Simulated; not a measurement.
# Ge2C3Y2, a composed functional: a self-consistent calculation at fixed positions

Program: an electronic-structure code (development build), plane waves with its own PAW datasets. The cell is a known structure type with other elements put in, at an estimated volume. It was generated, and needn't be a real material.

## Input

Lengths are in Å, energies in eV and positions fractional. Keys for the starting density, mixing and convergence are left out.

```yaml
crystal:
  lattice:
    - [0.0, 3.354802, 0.0]
    - [5.859852, -1.677401, 0.0]
    - [2.074334, 0.0, -5.32587]
  atoms:
    - { symbol: Ge, position: [0.1516, 0.3032, 0.6722] }
    - { symbol: Ge, position: [0.8484, 0.6968, 0.3278] }
    - { symbol: C, position: [0.0, 0.0, 0.0] }
    - { symbol: "Y", position: [0.3896, 0.7792, 0.8278] }
    - { symbol: "Y", position: [0.6104, 0.2208, 0.1722] }
    - { symbol: C, position: [0.7511, 0.5022, 0.7382] }
    - { symbol: C, position: [0.2489, 0.4978, 0.2618] }
kpoints:
  mp_grid: { grid: [6, 4, 4], shift: [0.0, 0.5, 0.0] }
magnetization:
  spin_polarized: false
scf:
  occupations: { method: fermi_dirac, width: 0.1323 }
  lower_state_search: "off"
hamiltonian:
  pseudopotentials: { kind: paw }
  xc:
    exchange: { pbe: { weight: 1.0, kappa: 1.096, mu: 0.2217 } }
    correlation: pbe
basis:
  ecutwfc: 420
```

## Result

- Free energy: -17058.9374 eV per cell, -2436.9911 eV per atom (its zero depends on the PAW datasets)
- Energy extrapolated to zero smearing: -17058.8762 eV per cell
- Valence electrons: 62
- k-points at the start of the run: 48
- Spin: not polarised

Electrons near each atom are the smooth valence density's integral over a sphere (radii in Å: Ge 1.40, C 1.06, Y 1.40). The spheres may overlap, only waves up to 11 Å⁻¹ are summed, and the values aren't ionic charges.

| Atom | Electrons |
|---|---|
| Ge 1 | 13.23 |
| Ge 2 | 13.23 |
| C 3 | 3.78 |
| Y 4 | 9.02 |
| Y 5 | 9.02 |
| C 6 | 3.79 |
| C 7 | 3.79 |

Long-wave Fourier components of the smooth valence density, as its integral over the cell times exp(-iG·r), in electrons:

| h k l | d, Å | Re | Im |
|---|---|---|---|
| 0 1 0 | 5.460 | -8.38 | 0.00 |
| 0 0 1 | 5.326 | -0.41 | 0.00 |
| 0 1 1 | 4.776 | 14.7 | 0.00 |
| 0 1 -1 | 3.266 | 0.54 | 0.00 |
| 1 0 0 | 3.207 | 5.58 | 0.00 |
| 1 -1 0 | 3.207 | 5.58 | 0.00 |
| 0 2 1 | 2.893 | -8.69 | 0.00 |
| 1 0 1 | 2.887 | 7.99 | 0.00 |
| 1 -1 -1 | 2.887 | 7.99 | 0.00 |
| 0 1 2 | 2.833 | -13.5 | 0.00 |
| 0 2 0 | 2.730 | -16.5 | 0.00 |
| 0 0 2 | 2.663 | -17.1 | 0.00 |
| 1 0 -1 | 2.626 | -19.8 | 0.00 |
| 1 -1 1 | 2.626 | -19.8 | 0.00 |

This state isn't known to be the ground state.
